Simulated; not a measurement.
# Mo2Si4, PBE with spin-orbit coupling: a self-consistent calculation at fixed positions

Program: an electronic-structure code (development build), plane waves with its own PAW datasets. The cell is a known structure type with other elements put in, then strained and with its atoms displaced. It was generated, and needn't be a real material.

## Input

Lengths are in Å, energies in eV and positions fractional. Keys for the starting density, mixing and convergence are left out.

```yaml
crystal:
  lattice:
    - [0.117569, 2.430889, 4.15052]
    - [0.054866, -2.40692, 4.136491]
    - [4.371792, 2.474153, 0.09594]
  atoms:
    - { symbol: Mo, position: [0.004376, 0.983868, 0.994826], spin: 2, spin_axis: [0.87014, 0.49244, 0.0191] }
    - { symbol: Mo, position: [0.226865, 0.265567, 0.493332], spin: 2, spin_axis: [0.87014, 0.49244, 0.0191] }
    - { symbol: Si, position: [0.64699, 0.326389, 0.692437] }
    - { symbol: Si, position: [0.338892, 0.670948, 0.322652] }
    - { symbol: Si, position: [0.56474, 0.918713, 0.841608] }
    - { symbol: Si, position: [0.908673, 0.586845, 0.180812] }
kpoints:
  mp_grid: { grid: [5, 5, 4], shift: [0.5, 0.0, 0.5] }
magnetization:
  noncollinear: true
  spin_orbit: true
scf:
  occupations: { method: fermi_dirac }
hamiltonian:
  pseudopotentials: { kind: paw_fr }
  xc: pbe
basis:
  ecutwfc: 420
```

## Result

- Free energy: -12459.4691 eV per cell, -2076.5782 eV per atom (its zero depends on the PAW datasets)
- Energy extrapolated to zero smearing: -12459.4532 eV per cell
- Valence electrons: 44
- k-points at the start of the run: 100
- Spin: spinor wavefunctions, with every site's spin moment under 0.01 μB

Electrons near each atom are the smooth valence density's integral over a sphere (radii in Å: Mo 1.40, Si 1.40). The spheres may overlap, only waves up to 11 Å⁻¹ are summed, and the values aren't ionic charges.

| Atom | Electrons |
|---|---|
| Mo 1 | 12.89 |
| Mo 2 | 12.85 |
| Si 3 | 3.63 |
| Si 4 | 3.66 |
| Si 5 | 3.69 |
| Si 6 | 3.65 |

Long-wave Fourier components of the smooth valence density, as its integral over the cell times exp(-iG·r), in electrons:

| h k l | d, Å | Re | Im |
|---|---|---|---|
| 0 0 1 | 4.337 | 0.37 | -0.16 |
| 1 1 0 | 4.141 | -0.04 | 0.20 |
| 1 0 1 | 3.834 | 5.90 | 7.50 |
| 0 1 -1 | 3.758 | 8.70 | 8.12 |
| 0 1 0 | 3.755 | 6.86 | -6.68 |
| 1 0 0 | 3.708 | 8.66 | -8.02 |
| 1 1 1 | 3.058 | 13.6 | 1.57 |
| 1 1 -1 | 2.935 | 13.5 | 0.15 |
| 1 0 2 | 2.428 | 8.27 | -6.62 |
| 1 -1 1 | 2.418 | 0.22 | -2.35 |
| 0 1 -2 | 2.377 | 5.61 | -6.20 |
| 0 1 1 | 2.374 | 6.96 | 7.36 |
| 2 1 1 | 2.345 | 6.62 | -4.65 |
| 1 0 -1 | 2.333 | 5.62 | 6.02 |

This state isn't known to be the ground state.
